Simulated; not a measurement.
# O6W2, a composed functional: a self-consistent calculation at fixed positions

Program: an electronic-structure code (development build), plane waves with its own PAW datasets. The cell matches entry 1521534 of the Crystallography Open Database, at 1.000 times its volume per atom.

## Input

Lengths are in Å, energies in eV and positions fractional. Keys for the starting density, mixing and convergence are left out.

```yaml
crystal:
  lattice:
    - [5.558, 0.0, 0.0]
    - [0.0, 5.558, 0.0]
    - [0.0, 0.0, 3.745]
  atoms:
    - { symbol: O, position: [0.25, 0.25, 0.478] }
    - { symbol: O, position: [0.75, 0.75, 0.522] }
    - { symbol: W, position: [0.25, 0.25, 0.9271], spin: 1.0 }
    - { symbol: W, position: [0.75, 0.75, 0.0729], spin: 1.0 }
    - { symbol: O, position: [0.0, 0.0, 0.0] }
    - { symbol: O, position: [0.5, 0.0, 0.0] }
    - { symbol: O, position: [0.5, 0.5, 0.0] }
    - { symbol: O, position: [0.0, 0.5, 0.0] }
kpoints:
  mp_grid: { grid: [3, 3, 5], shift: [0.0, 0.0, 0.0] }
magnetization:
  spin_polarized: true
scf:
  occupations: { method: tetrahedron }
hamiltonian:
  pseudopotentials: { kind: paw }
  xc: { exchange: r2scan, correlation: pbe }
basis:
  ecutwfc: 500
```

## Result

- Free energy: -24203.6796 eV per cell, -3025.4600 eV per atom (its zero depends on the PAW datasets)
- Valence electrons: 64
- k-points at the start of the run: 9
- Spin: collinear, with every site's spin moment under 0.01 μB

Electrons near each atom are the smooth valence density's integral over a sphere (radii in Å: O 0.95, W 1.40). The spheres may overlap, only waves up to 11 Å⁻¹ are summed, and the values aren't ionic charges.

| Atom | Electrons |
|---|---|
| O 1 | 5.97 |
| O 2 | 5.97 |
| W 3 | 13.36 |
| W 4 | 13.36 |
| O 5 | 5.75 |
| O 6 | 5.75 |
| O 7 | 5.75 |
| O 8 | 5.75 |

Long-wave Fourier components of the smooth valence density, as its integral over the cell times exp(-iG·r), in electrons:

| h k l | d, Å | Re | Im |
|---|---|---|---|
| 1 1 0 | 3.930 | -27.9 | 0.00 |
| 1 -1 0 | 3.930 | 27.9 | 0.00 |
| 0 0 1 | 3.745 | 25.7 | 0.00 |
| 0 1 1 | 3.106 | 5.28 | 0.00 |
| 0 1 -1 | 3.106 | -5.28 | 0.00 |
| 1 0 1 | 3.106 | 5.28 | 0.00 |
| 1 0 -1 | 3.106 | -5.28 | 0.00 |
| 0 2 0 | 2.779 | -4.33 | 0.00 |
| 2 0 0 | 2.779 | -4.33 | 0.00 |
| 1 1 1 | 2.711 | -2.89 | 0.00 |
| 1 1 -1 | 2.711 | -2.89 | 0.00 |
| 1 -1 1 | 2.711 | 2.89 | 0.00 |
| 1 -1 -1 | 2.711 | 2.89 | 0.00 |
| 0 2 1 | 2.232 | 12.3 | 0.00 |

This state isn't known to be the ground state.
